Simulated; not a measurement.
# Cl, a composed functional: a self-consistent calculation at fixed positions

Program: an electronic-structure code (development build), plane waves with its own PAW datasets. The system is an isolated atom, molecule or cluster in a periodic box.

## Input

Lengths are in Å, energies in eV and positions fractional. Keys for the starting density, mixing and convergence are left out.

```yaml
crystal:
  lattice:
    - [8.826835, 0.0, 0.0]
    - [0.0, 8.445251, 0.0]
    - [0.0, 0.0, 10.224963]
  atoms:
    - { symbol: Cl, position: [0.715559, 0.275172, 0.847748] }
kpoints:
  mp_grid: { grid: [1, 1, 1], shift: [0.0, 0.0, 0.0] }
magnetization:
  spin_polarized: false
scf:
  occupations: { method: gaussian, width: 0.0723 }
  lower_state_search: "off"
hamiltonian:
  pseudopotentials: { kind: paw }
  xc: { exchange: r2scan, correlation: pbesol }
basis:
  ecutwfc: 500
```

## Result

- Free energy: -1084.4891 eV per cell, -1084.4891 eV per atom (its zero depends on the PAW datasets)
- Energy extrapolated to zero smearing: -1084.4508 eV per cell
- Valence electrons: 7
- k-points at the start of the run: 1
- Spin: not polarised

Electrons near each atom are the smooth valence density's integral over a sphere (radii in Å: Cl 1.28). The spheres may overlap, only waves up to 11 Å⁻¹ are summed, and the values aren't ionic charges.

| Atom | Electrons |
|---|---|
| Cl 1 | 5.85 |

Long-wave Fourier components of the smooth valence density, as its integral over the cell times exp(-iG·r), in electrons:

| h k l | d, Å | Re | Im |
|---|---|---|---|
| 0 0 1 | 10.225 | 3.78 | 5.37 |
| 1 0 0 | 8.827 | -1.38 | 6.27 |
| 0 1 0 | 8.445 | -1.00 | -6.29 |
| 1 0 1 | 6.682 | -5.56 | 2.34 |
| 1 0 -1 | 6.682 | 4.07 | 4.45 |
| 0 1 1 | 6.511 | 4.28 | -4.17 |
| 0 1 -1 | 6.511 | -5.37 | -2.63 |
| 1 1 0 | 6.102 | 5.84 | 0.34 |
| 1 -1 0 | 6.102 | -5.45 | -2.14 |
| 1 1 1 | 5.240 | 2.90 | 4.67 |
| 1 1 -1 | 5.240 | 3.42 | -4.30 |
| 1 -1 1 | 5.240 | -1.30 | -5.34 |
| 1 -1 -1 | 5.240 | -4.59 | 3.02 |
| 0 0 2 | 5.112 | -1.82 | 5.12 |

This state isn't known to be the ground state.
